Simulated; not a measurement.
# LuBi2O4Br, a composed functional: a self-consistent calculation at fixed positions

Program: an electronic-structure code (development build), plane waves with its own PAW datasets. The cell is a crystal's, with a point defect. It was generated, and needn't be a real material.

## Input

Lengths are in Å, energies in eV and positions fractional. Keys for the starting density, mixing and convergence are left out.

```yaml
crystal:
  lattice:
    - [3.782941, -0.034959, 0.007244]
    - [-0.034959, 3.848079, -0.059245]
    - [0.0172, -0.140678, 9.101843]
  atoms:
    - { symbol: Lu, position: [0.003243, 0.99237, 0.988318] }
    - { symbol: Bi, position: [0.509518, 0.486816, 0.736957] }
    - { symbol: Bi, position: [0.507289, 0.490828, 0.267445] }
    - { symbol: O, position: [0.458649, 0.990631, 0.846581] }
    - { symbol: O, position: [0.96774, 0.488865, 0.856494] }
    - { symbol: O, position: [0.509216, 0.995599, 0.155346] }
    - { symbol: Br, position: [0.010721, 0.496959, 0.140141] }
    - { symbol: O, position: [0.969692, 0.99343, 0.498224] }
kpoints:
  mp_grid: { grid: [5, 5, 2], shift: [0.0, 0.0, 0.5] }
magnetization:
  spin_polarized: false
scf:
  occupations: { method: cold, width: 0.0224 }
  lower_state_search: "off"
hamiltonian:
  pseudopotentials: { kind: paw }
  xc: { exchange: { rpw86: 0.12, b88: 0.88 }, correlation: vwn5 }
basis:
  ecutwfc: 420
```

## Result

- Free energy: -45082.2670 eV per cell, -5635.2834 eV per atom (its zero depends on the PAW datasets)
- Energy extrapolated to zero smearing: -45082.2668 eV per cell
- Valence electrons: 86
- k-points at the start of the run: 25
- Spin: not polarised

Electrons near each atom are the smooth valence density's integral over a sphere (radii in Å: Lu 1.40, Bi 1.40, O 0.95, Br 1.40). The spheres may overlap, only waves up to 11 Å⁻¹ are summed, and the values aren't ionic charges.

| Atom | Electrons |
|---|---|
| Lu 1 | 23.42 |
| Bi 2 | 12.85 |
| Bi 3 | 13.35 |
| O 4 | 5.83 |
| O 5 | 5.85 |
| O 6 | 5.82 |
| Br 7 | 7.31 |
| O 8 | 5.34 |

Long-wave Fourier components of the smooth valence density, as its integral over the cell times exp(-iG·r), in electrons:

| h k l | d, Å | Re | Im |
|---|---|---|---|
| 0 0 1 | 9.099 | 29.1 | 1.40 |
| 0 0 2 | 4.549 | -1.15 | 4.39 |
| 0 1 0 | 3.846 | 6.35 | -0.21 |
| 1 0 0 | 3.783 | 4.17 | 1.32 |
| 0 1 -1 | 3.583 | 15.5 | 0.52 |
| 0 1 1 | 3.504 | 15.9 | 1.01 |
| 1 0 1 | 3.497 | 15.7 | 0.97 |
| 1 0 -1 | 3.489 | 15.1 | -3.97 |
| 0 0 3 | 3.033 | 1.12 | 4.04 |
| 0 1 -2 | 2.983 | 35.2 | 1.36 |
| 1 0 2 | 2.913 | 38.0 | 3.69 |
| 1 0 -2 | 2.904 | 37.4 | -3.93 |
| 0 1 2 | 2.894 | 34.3 | 2.51 |
| 1 -1 0 | 2.722 | 19.2 | -3.06 |

This state isn't known to be the ground state.
